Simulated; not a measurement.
# Ba2MnSe2O6, PBE +U: a self-consistent calculation at fixed positions

Program: an electronic-structure code (development build), plane waves with its own PAW datasets. The cell is a known structure type with other elements put in, then strained and with its atoms displaced. It was generated, and needn't be a real material.

## Input

Lengths are in Å, energies in eV and positions fractional. Keys for the starting density, mixing and convergence are left out.

```yaml
crystal:
  lattice:
    - [2.76344, 4.757765, -0.082763]
    - [-2.991815, 4.889617, -0.229444]
    - [0.238671, -3.415543, 6.437125]
  atoms:
    - { symbol: Ba, position: [0.182689, 0.198398, 0.564248] }
    - { symbol: Ba, position: [0.793224, 0.782033, 0.410292] }
    - { symbol: Mn, position: [0.991531, 0.022394, 0.994082], spin: 4.5 }
    - { symbol: Se, position: [0.63925, 0.627026, 0.876725] }
    - { symbol: Se, position: [0.361544, 0.359054, 0.099591] }
    - { symbol: O, position: [0.757853, 0.300517, 0.765389] }
    - { symbol: O, position: [0.727608, 0.753086, 0.765103] }
    - { symbol: O, position: [0.272339, 0.76956, 0.78452] }
    - { symbol: O, position: [0.289135, 0.699186, 0.239363] }
    - { symbol: O, position: [0.736223, 0.239703, 0.225002] }
    - { symbol: O, position: [0.268652, 0.217437, 0.236125] }
kpoints:
  mp_grid: { grid: [4, 4, 3], shift: [0.0, 0.0, 0.5] }
magnetization:
  spin_polarized: true
scf:
  occupations: { method: fermi_dirac }
  lower_state_search: "off"
hamiltonian:
  pseudopotentials: { kind: paw }
  xc: pbe
  hubbard:
    projectors: all-electron-ortho-atomic
    sites: [{ species: Mn, l: d, u_eff: 3.43 }]
basis:
  ecutwfc: 420
```

## Result

- Free energy: -30137.9757 eV per cell, -2739.8160 eV per atom (its zero depends on the PAW datasets)
- Energy extrapolated to zero smearing: -30137.8989 eV per cell
- Valence electrons: 103
- k-points at the start of the run: 26
- Spin: collinear
- Total spin moment of the cell: about 4.7 μB

Electrons near each atom are the smooth valence density's integral over a sphere (radii in Å: Ba 1.40, Mn 1.40, Se 1.40, O 0.95). The spheres may overlap, only waves up to 11 Å⁻¹ are summed, and the values aren't ionic charges. The spin moments are the program's own, from other spheres that don't overlap.

| Atom | Electrons | Spin moment, μB |
|---|---|---|
| Ba 1 | 7.42 | -0.01 |
| Ba 2 | 7.39 | 0.00 |
| Mn 3 | 14.00 | 4.12 |
| Se 4 | 17.62 | 0.00 |
| Se 5 | 16.37 | -0.01 |
| O 6 | 5.92 | 0.01 |
| O 7 | 5.88 | 0.01 |
| O 8 | 5.75 | 0.01 |
| O 9 | 5.78 | 0.00 |
| O 10 | 5.70 | 0.01 |
| O 11 | 5.69 | 0.01 |

Eigenvalues of the Hubbard occupation matrices (spin up; spin down):

- Mn 3 3d: 0.99 0.99 0.99 1.00 1.00; 0.03 0.03 0.04 0.07 0.11

Long-wave Fourier components of the smooth valence density, as its integral over the cell times exp(-iG·r), in electrons:

| h k l | d, Å | Re | Im |
|---|---|---|---|
| 0 0 1 | 6.318 | 26.2 | 0.85 |
| 0 1 0 | 4.775 | -3.16 | -2.37 |
| 1 1 -1 | 4.736 | -4.49 | -0.45 |
| 1 0 0 | 4.701 | -3.95 | 1.06 |
| 0 1 -1 | 4.590 | 14.2 | -1.20 |
| 1 0 -1 | 4.293 | 13.8 | -1.04 |
| 1 1 0 | 4.187 | 9.25 | -5.54 |
| 1 1 -2 | 3.486 | -21.7 | 2.85 |
| 1 0 1 | 3.403 | -20.2 | 0.47 |
| 0 1 1 | 3.327 | -19.3 | -3.98 |
| 0 0 2 | 3.159 | -8.06 | 2.92 |
| 0 1 -2 | 3.144 | 35.0 | -4.22 |
| 1 0 -2 | 2.970 | 32.6 | -2.98 |
| 1 1 1 | 2.892 | 32.0 | 1.39 |

This state isn't known to be the ground state.
